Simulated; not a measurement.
# Ge4Pt4Se4, a composed functional: a self-consistent calculation at fixed positions

Program: an electronic-structure code (development build), plane waves with its own PAW datasets. The cell is a known structure type with other elements put in, at an estimated volume, with no exact symmetry. It was generated, and needn't be a real material.

## Input

Lengths are in Å, energies in eV and positions fractional. Keys for the starting density, mixing and convergence are left out.

```yaml
crystal:
  lattice:
    - [6.07219306, -0.00611754, -0.00733986]
    - [-0.00617579, 6.25031755, 0.06580108]
    - [-0.00731222, 0.0649342, 5.85355417]
  atoms:
    - { symbol: Ge, position: [0.353825, 0.195851, 0.57972] }
    - { symbol: Ge, position: [0.575202, 0.854863, 0.163562] }
    - { symbol: Ge, position: [0.144944, 0.191566, 0.058387] }
    - { symbol: Ge, position: [0.902728, 0.902538, 0.627527] }
    - { symbol: Pt, position: [0.984762, 0.782785, 0.985084] }
    - { symbol: Pt, position: [0.96478, 0.302754, 0.485728] }
    - { symbol: Pt, position: [0.476338, 0.714934, 0.529102] }
    - { symbol: Pt, position: [0.479423, 0.292918, 0.017247] }
    - { symbol: Se, position: [0.604777, 0.382521, 0.347648] }
    - { symbol: Se, position: [0.416295, 0.654892, 0.917774] }
    - { symbol: Se, position: [0.865536, 0.28348, 0.87628] }
    - { symbol: Se, position: [0.149129, 0.631543, 0.336022] }
kpoints:
  mp_grid: { grid: [3, 3, 3], shift: [0.5, 0.5, 0.0] }
magnetization:
  spin_polarized: false
scf:
  occupations: { method: methfessel_paxton, width: 0.1592 }
  lower_state_search: "off"
hamiltonian:
  pseudopotentials: { kind: paw }
  xc: { exchange: slater, correlation: pbe }
basis:
  ecutwfc: 420
```

## Result

- Free energy: -86715.8942 eV per cell, -7226.3245 eV per atom (its zero depends on the PAW datasets)
- Energy extrapolated to zero smearing: -86715.8960 eV per cell
- Valence electrons: 192
- k-points at the start of the run: 14
- Spin: not polarised

Electrons near each atom are the smooth valence density's integral over a sphere (radii in Å: Ge 1.40, Pt 1.40, Se 1.40). The spheres may overlap, only waves up to 11 Å⁻¹ are summed, and the values aren't ionic charges.

| Atom | Electrons |
|---|---|
| Ge 1 | 12.90 |
| Ge 2 | 13.23 |
| Ge 3 | 13.66 |
| Ge 4 | 12.96 |
| Pt 5 | 17.02 |
| Pt 6 | 17.23 |
| Pt 7 | 17.26 |
| Pt 8 | 17.65 |
| Se 9 | 15.73 |
| Se 10 | 15.55 |
| Se 11 | 15.51 |
| Se 12 | 15.30 |

Long-wave Fourier components of the smooth valence density, as the integral over the cell of the density times exp(-iG·r), in electrons:

| h k l | d, Å | Re | Im |
|---|---|---|---|
| 0 1 0 | 6.249 | -14.3 | -6.85 |
| 1 0 0 | 6.072 | -6.56 | -5.58 |
| 0 0 1 | 5.853 | 5.59 | -5.77 |
| 1 -1 0 | 4.359 | 8.63 | 12.6 |
| 1 1 0 | 4.351 | 18.6 | -1.84 |
| 0 1 1 | 4.319 | 8.62 | 11.4 |
| 0 1 -1 | 4.226 | 3.41 | -11.3 |
| 1 0 -1 | 4.219 | 4.19 | -12.5 |
| 1 0 1 | 4.209 | -5.52 | 9.11 |
| 1 -1 -1 | 3.525 | 14.0 | -19.6 |
| 1 1 1 | 3.514 | 8.20 | 16.9 |
| 1 1 -1 | 3.470 | -2.86 | 2.38 |
| 1 -1 1 | 3.468 | 2.70 | 1.34 |
| 0 2 0 | 3.125 | -66.9 | 12.5 |

This state isn't known to be the ground state.
